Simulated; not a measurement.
# Te2Pr2, r2SCAN: a self-consistent calculation at fixed positions

Program: an electronic-structure code (development build), plane waves with its own PAW datasets. The cell matches entry 1541614 of the Crystallography Open Database, at 1.019 times its volume per atom.

## Input

Lengths are in Å, energies in eV and positions fractional. Keys for the starting density, mixing and convergence are left out.

```yaml
crystal:
  lattice:
    - [3.18087048, 3.18087048, 6.36174096]
    - [-3.18087048, 3.18087048, 0.0]
    - [3.18087048, 3.18087048, 0.0]
  atoms:
    - { symbol: Te, position: [0.0, 0.5, 0.5] }
    - { symbol: Te, position: [0.5, 0.0, 0.5] }
    - { symbol: Pr, position: [0.0, 0.0, 0.0], spin: 2.0 }
    - { symbol: Pr, position: [0.5, 0.5, 0.0], spin: 2.0 }
kpoints:
  mp_grid: { grid: [3, 4, 5], shift: [0.0, 0.5, 0.0] }
magnetization:
  spin_polarized: true
scf:
  occupations: { method: fermi_dirac }
hamiltonian:
  pseudopotentials: { kind: paw }
  xc: r2scan
basis:
  ecutwfc: 500
```

## Result

- Free energy: -27894.6841 eV per cell, -6973.6710 eV per atom (its zero depends on the PAW datasets)
- Energy extrapolated to zero smearing: -27894.5746 eV per cell
- Valence electrons: 58
- k-points at the start of the run: 30 (the crystal's symmetry wasn't imposed)
- Spin: collinear
- Total spin moment of the cell: about 5.4 μB

Electrons near each atom are the smooth valence density's integral over a sphere (radii in Å: Te 1.40, Pr 1.40). The spheres may overlap, only waves up to 11 Å⁻¹ are summed, and the values aren't ionic charges. The spin moments are the program's own, from other spheres that don't overlap.

| Atom | Electrons | Spin moment, μB |
|---|---|---|
| Te 1 | 14.32 | -0.03 |
| Te 2 | 14.32 | -0.03 |
| Pr 3 | 10.49 | 2.49 |
| Pr 4 | 10.49 | 2.49 |

Long-wave Fourier components of the smooth valence density, as its integral over the cell times exp(-iG·r), in electrons:

| h k l | d, Å | Re | Im |
|---|---|---|---|
| 0 0 1 | 3.673 | -7.67 | 0.00 |
| 1 1 0 | 3.673 | -7.66 | 0.00 |
| 1 -1 0 | 3.673 | -7.67 | 0.00 |
| 2 0 1 | 3.673 | -7.67 | 0.00 |
| 2 0 0 | 3.181 | 32.1 | 0.00 |
| 1 1 1 | 3.181 | 32.1 | 0.00 |
| 1 -1 1 | 3.181 | 32.1 | 0.00 |
| 0 2 0 | 2.249 | 20.8 | 0.00 |
| 1 1 -1 | 2.249 | 20.7 | 0.00 |
| 1 -1 -1 | 2.249 | 20.7 | 0.00 |
| 3 1 1 | 2.249 | 20.7 | 0.00 |
| 3 -1 1 | 2.249 | 20.8 | 0.00 |
| 2 0 2 | 2.249 | 20.7 | 0.00 |
| 0 2 1 | 1.918 | -6.61 | 0.00 |

This state isn't known to be the ground state. An open f shell has many self-consistent states, and a run often ends in a higher one.
